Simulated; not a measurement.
# O4K4Ag4, r2SCAN: a self-consistent calculation at fixed positions

Program: an electronic-structure code (development build), plane waves with its own PAW datasets. The cell is disordered. It was generated, and needn't be a real material. It carries a charge of -1 e.

## Input

Lengths are in Å, energies in eV and positions fractional. Keys for the starting density, mixing and convergence are left out.

```yaml
crystal:
  lattice:
    - [6.143642, -0.656117, 0.697349]
    - [0.547334, 6.791287, 1.682652]
    - [-0.723562, 0.560727, 6.813443]
  atoms:
    - { symbol: O, position: [0.911589, 0.732352, 0.350533] }
    - { symbol: O, position: [0.38795, 0.1597, 0.450465] }
    - { symbol: O, position: [0.639743, 0.017718, 0.538457] }
    - { symbol: O, position: [0.8554, 0.585451, 0.096122] }
    - { symbol: K, position: [0.677529, 0.618144, 0.699049] }
    - { symbol: K, position: [0.617004, 0.107092, 0.972652] }
    - { symbol: K, position: [0.117509, 0.913503, 0.899953] }
    - { symbol: K, position: [0.451338, 0.550355, 0.243874] }
    - { symbol: Ag, position: [0.11995, 0.450793, 0.932889] }
    - { symbol: Ag, position: [0.059274, 0.383853, 0.551489] }
    - { symbol: Ag, position: [0.939574, 0.125135, 0.325685] }
    - { symbol: Ag, position: [0.230242, 0.806179, 0.49705] }
kpoints:
  mp_grid: { grid: [3, 3, 3], shift: [0.0, 0.0, 0.0] }
magnetization:
  spin_polarized: false
scf:
  occupations: { method: tetrahedron }
  lower_state_search: "off"
hamiltonian:
  pseudopotentials: { kind: paw }
  xc: r2scan
total_charge: -1
basis:
  ecutwfc: 500
```

## Result

- Free energy: -38843.4998 eV per cell, -3236.9583 eV per atom (its zero depends on the PAW datasets)
- Valence electrons: 137
- k-points at the start of the run: 14
- Spin: not polarised

Electrons near each atom are the smooth valence density's integral over a sphere (radii in Å: O 0.95, K 1.40, Ag 1.40). The spheres may overlap, only waves up to 11 Å⁻¹ are summed, and the values aren't ionic charges.

| Atom | Electrons |
|---|---|
| O 1 | 5.40 |
| O 2 | 5.36 |
| O 3 | 5.39 |
| O 4 | 5.43 |
| K 5 | 7.89 |
| K 6 | 7.81 |
| K 7 | 7.85 |
| K 8 | 7.88 |
| Ag 9 | 18.00 |
| Ag 10 | 17.95 |
| Ag 11 | 17.93 |
| Ag 12 | 17.94 |

Long-wave Fourier components of the smooth valence density, as the integral over the cell of the density times exp(-iG·r), in electrons:

| h k l | d, Å | Re | Im |
|---|---|---|---|
| 0 1 0 | 6.676 | -8.62 | -2.89 |
| 0 0 1 | 6.540 | -24.1 | -6.07 |
| 1 0 0 | 6.218 | 36.6 | -15.8 |
| 0 1 1 | 5.617 | -17.6 | -14.0 |
| 1 1 0 | 4.556 | -5.81 | -1.24 |
| 1 -1 0 | 4.545 | -16.8 | 18.6 |
| 1 0 -1 | 4.511 | -13.0 | 11.8 |
| 1 0 1 | 4.501 | 3.35 | 5.17 |
| 1 1 1 | 4.168 | -9.31 | -6.69 |
| 1 -1 -1 | 4.168 | 2.94 | 8.45 |
| 0 1 -1 | 4.084 | -10.5 | 7.55 |
| 0 2 1 | 3.432 | 0.75 | 1.43 |
| 1 1 -1 | 3.418 | -9.58 | 31.9 |
| 1 -1 1 | 3.409 | 6.78 | -14.9 |

This state isn't known to be the ground state.
